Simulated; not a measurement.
# Ni2F4, a composed functional: a self-consistent calculation at fixed positions

Program: an electronic-structure code (development build), plane waves with its own PAW datasets. The cell matches entry 9009077 of the Crystallography Open Database, at 0.964 times its volume per atom.

## Input

Lengths are in Å, energies in eV and positions fractional. Keys for the starting density, mixing and convergence are left out.

```yaml
crystal:
  lattice:
    - [4.59417191, 0.0, 0.0]
    - [0.0, 4.59417191, 0.0]
    - [0.0, 0.0, 3.04618512]
  atoms:
    - { symbol: Ni, position: [0.0, 0.0, 0.0] }
    - { symbol: Ni, position: [0.5, 0.5, 0.5] }
    - { symbol: F, position: [0.302, 0.302, 0.0] }
    - { symbol: F, position: [0.198, 0.802, 0.5] }
    - { symbol: F, position: [0.698, 0.698, 0.0] }
    - { symbol: F, position: [0.802, 0.198, 0.5] }
kpoints:
  mp_grid: { grid: [4, 4, 6], shift: [0.0, 0.0, 0.0] }
magnetization:
  spin_polarized: false
scf:
  occupations: { method: cold, width: 0.0287 }
  lower_state_search: "off"
hamiltonian:
  pseudopotentials: { kind: paw }
  xc:
    exchange: { pbe: { weight: 1.0, kappa: 0.79, mu: 0.1216 } }
    correlation: pbe
basis:
  ecutwfc: 420
```

## Result

- Free energy: -14790.0593 eV per cell, -2465.0099 eV per atom (its zero depends on the PAW datasets)
- Energy extrapolated to zero smearing: -14790.0591 eV per cell
- Valence electrons: 64
- k-points at the start of the run: 24
- Spin: not polarised

Electrons near each atom are the smooth valence density's integral over a sphere (radii in Å: Ni 1.38, F 0.96). The spheres may overlap, only waves up to 11 Å⁻¹ are summed, and the values aren't ionic charges.

| Atom | Electrons |
|---|---|
| Ni 1 | 17.88 |
| Ni 2 | 17.88 |
| F 3 | 6.69 |
| F 4 | 6.69 |
| F 5 | 6.69 |
| F 6 | 6.69 |

Long-wave Fourier components of the smooth valence density, as its integral over the cell times exp(-iG·r), in electrons:

| h k l | d, Å | Re | Im |
|---|---|---|---|
| 1 1 0 | 3.249 | 30.1 | 0.00 |
| 1 -1 0 | 3.249 | 30.1 | 0.00 |
| 0 1 1 | 2.539 | 18.5 | 0.00 |
| 0 1 -1 | 2.539 | 18.5 | 0.00 |
| 1 0 1 | 2.539 | 18.5 | 0.00 |
| 1 0 -1 | 2.539 | 18.5 | 0.00 |
| 0 2 0 | 2.297 | 8.99 | 0.00 |
| 2 0 0 | 2.297 | 8.99 | 0.00 |
| 1 1 1 | 2.222 | -15.7 | 0.00 |
| 1 1 -1 | 2.222 | -15.7 | 0.00 |
| 1 -1 1 | 2.222 | 15.7 | 0.00 |
| 1 -1 -1 | 2.222 | 15.7 | 0.00 |
| 1 2 0 | 2.055 | 9.38 | 0.00 |
| 1 -2 0 | 2.055 | -9.38 | 0.00 |

This state isn't known to be the ground state.
